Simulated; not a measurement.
# KSr3F8, revPBE: a self-consistent calculation at fixed positions

Program: an electronic-structure code (development build), plane waves with its own PAW datasets. The cell is a known structure type with other elements put in, then strained and with its atoms displaced. It was generated, and needn't be a real material.

## Input

Lengths are in Å, energies in eV and positions fractional. Keys for the starting density, mixing and convergence are left out.

```yaml
crystal:
  lattice:
    - [0.104706, 5.943661, 0.075455]
    - [5.908691, 0.104706, -0.022352]
    - [3.029018, 2.948839, -6.168089]
  atoms:
    - { symbol: K, position: [0.005698, 0.987318, 0.993224] }
    - { symbol: Sr, position: [0.744011, 0.253316, 0.49432] }
    - { symbol: Sr, position: [0.239767, 0.741891, 0.519027] }
    - { symbol: F, position: [0.351291, 0.347954, 0.77346] }
    - { symbol: F, position: [0.342706, 0.870579, 0.774461] }
    - { symbol: F, position: [0.865934, 0.861917, 0.773718] }
    - { symbol: F, position: [0.877766, 0.339822, 0.767096] }
    - { symbol: F, position: [0.645412, 0.128944, 0.227108] }
    - { symbol: F, position: [0.646036, 0.658573, 0.230341] }
    - { symbol: F, position: [0.123374, 0.65052, 0.231549] }
    - { symbol: F, position: [0.121451, 0.124239, 0.226255] }
    - { symbol: Sr, position: [0.497605, 0.516886, 0.001394] }
kpoints:
  mp_grid: { grid: [4, 4, 3], shift: [0.0, 0.0, 0.0] }
magnetization:
  spin_polarized: false
scf:
  occupations: { method: tetrahedron }
  lower_state_search: "off"
hamiltonian:
  pseudopotentials: { kind: paw }
  xc: revpbe
basis:
  ecutwfc: 420
```

## Result

- Free energy: -18683.1328 eV per cell, -1556.9277 eV per atom (its zero depends on the PAW datasets)
- Valence electrons: 95
- k-points at the start of the run: 26
- Spin: not polarised

Electrons near each atom are the smooth valence density's integral over a sphere (radii in Å: K 1.40, Sr 1.40, F 0.96). The spheres may overlap, only waves up to 11 Å⁻¹ are summed, and the values aren't ionic charges.

| Atom | Electrons |
|---|---|
| K 1 | 8.05 |
| Sr 2 | 7.93 |
| Sr 3 | 7.94 |
| F 4 | 6.66 |
| F 5 | 6.69 |
| F 6 | 6.68 |
| F 7 | 6.64 |
| F 8 | 6.64 |
| F 9 | 6.66 |
| F 10 | 6.66 |
| F 11 | 6.63 |
| Sr 12 | 7.98 |

Long-wave Fourier components of the smooth valence density, as its integral over the cell times exp(-iG·r), in electrons:

| h k l | d, Å | Re | Im |
|---|---|---|---|
| 0 0 1 | 6.193 | 7.35 | 0.91 |
| 1 0 0 | 5.409 | 3.17 | -0.39 |
| 0 1 1 | 5.348 | 2.86 | 1.44 |
| 0 1 0 | 5.314 | 2.73 | 1.70 |
| 1 0 1 | 5.304 | 3.66 | -0.04 |
| 1 1 1 | 4.264 | 0.39 | -0.31 |
| 1 -1 0 | 4.116 | 0.49 | -0.14 |
| 1 1 0 | 3.532 | 22.2 | 0.63 |
| 1 1 2 | 3.492 | 21.8 | -0.25 |
| 1 -1 -1 | 3.465 | 22.2 | 0.49 |
| 1 0 -1 | 3.431 | -2.78 | -1.01 |
| 0 1 2 | 3.397 | -1.32 | 1.05 |
| 1 -1 1 | 3.392 | 22.0 | 0.25 |
| 0 1 -1 | 3.371 | -0.01 | 1.05 |

This state isn't known to be the ground state.
